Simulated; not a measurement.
# Ir4B4Y2, PBE: a self-consistent calculation at fixed positions

Program: an electronic-structure code (development build), plane waves with its own PAW datasets. The cell is strained, with displaced atoms. It was generated, and needn't be a real material.

## Input

Lengths are in Å, energies in eV and positions fractional. Keys for the starting density, mixing and convergence are left out.

```yaml
crystal:
  lattice:
    - [-0.000727, 4.617176, 2.850673]
    - [-0.007616, -4.624784, 2.862907]
    - [5.392392, 0.007839, -2.864646]
  atoms:
    - { symbol: Ir, position: [0.709524, 0.487557, 0.976558] }
    - { symbol: Ir, position: [0.951391, 0.739565, 0.525191] }
    - { symbol: Ir, position: [0.243207, 0.510055, 0.011558] }
    - { symbol: Ir, position: [0.973711, 0.202553, 0.506061] }
    - { symbol: B, position: [0.685201, 0.793753, 0.255206] }
    - { symbol: B, position: [0.091272, 0.466094, 0.251136] }
    - { symbol: B, position: [0.267871, 0.178096, 0.737763] }
    - { symbol: B, position: [0.968059, 0.559384, 0.791522] }
    - { symbol: "Y", position: [0.398236, 0.175625, 0.330699] }
    - { symbol: "Y", position: [0.609515, 0.893702, 0.725585] }
kpoints:
  mp_grid: { grid: [4, 4, 4], shift: [0.0, 0.5, 0.0] }
magnetization:
  spin_polarized: false
scf:
  occupations: { method: fermi_dirac, width: 0.0399 }
  lower_state_search: "off"
hamiltonian:
  pseudopotentials: { kind: paw }
  xc: pbe
basis:
  ecutwfc: 420
```

## Result

- Free energy: -56066.4660 eV per cell, -5606.6466 eV per atom (its zero depends on the PAW datasets)
- Energy extrapolated to zero smearing: -56066.4541 eV per cell
- Valence electrons: 102
- k-points at the start of the run: 32
- Spin: not polarised

Electrons near each atom are the smooth valence density's integral over a sphere (radii in Å: Ir 1.40, B 1.15, Y 1.40). The spheres may overlap, only waves up to 11 Å⁻¹ are summed, and the values aren't ionic charges.

| Atom | Electrons |
|---|---|
| Ir 1 | 16.48 |
| Ir 2 | 16.59 |
| Ir 3 | 16.82 |
| Ir 4 | 16.72 |
| B 5 | 3.53 |
| B 6 | 3.09 |
| B 7 | 3.60 |
| B 8 | 3.55 |
| Y 9 | 8.95 |
| Y 10 | 8.97 |

Long-wave Fourier components of the smooth valence density, as its integral over the cell times exp(-iG·r), in electrons:

| h k l | d, Å | Re | Im |
|---|---|---|---|
| 0 0 1 | 5.388 | -5.08 | 4.78 |
| 1 -1 0 | 4.621 | 5.80 | 0.85 |
| 0 1 -1 | 4.440 | -23.1 | -0.17 |
| 0 1 0 | 4.429 | -16.5 | -1.23 |
| 1 0 -1 | 4.429 | -14.0 | -7.25 |
| 1 0 0 | 4.423 | 13.7 | 5.18 |
| 1 -1 1 | 3.510 | -7.55 | 0.23 |
| 1 -1 -1 | 3.505 | -1.13 | 3.10 |
| 0 1 -2 | 2.894 | -26.9 | 0.35 |
| 1 0 -2 | 2.890 | 20.5 | 8.76 |
| 0 1 1 | 2.885 | -29.6 | 2.97 |
| 1 0 1 | 2.885 | -24.3 | -2.09 |
| 1 1 -1 | 2.857 | 1.83 | 0.28 |
| 0 0 2 | 2.694 | 23.1 | 0.86 |

This state isn't known to be the ground state.
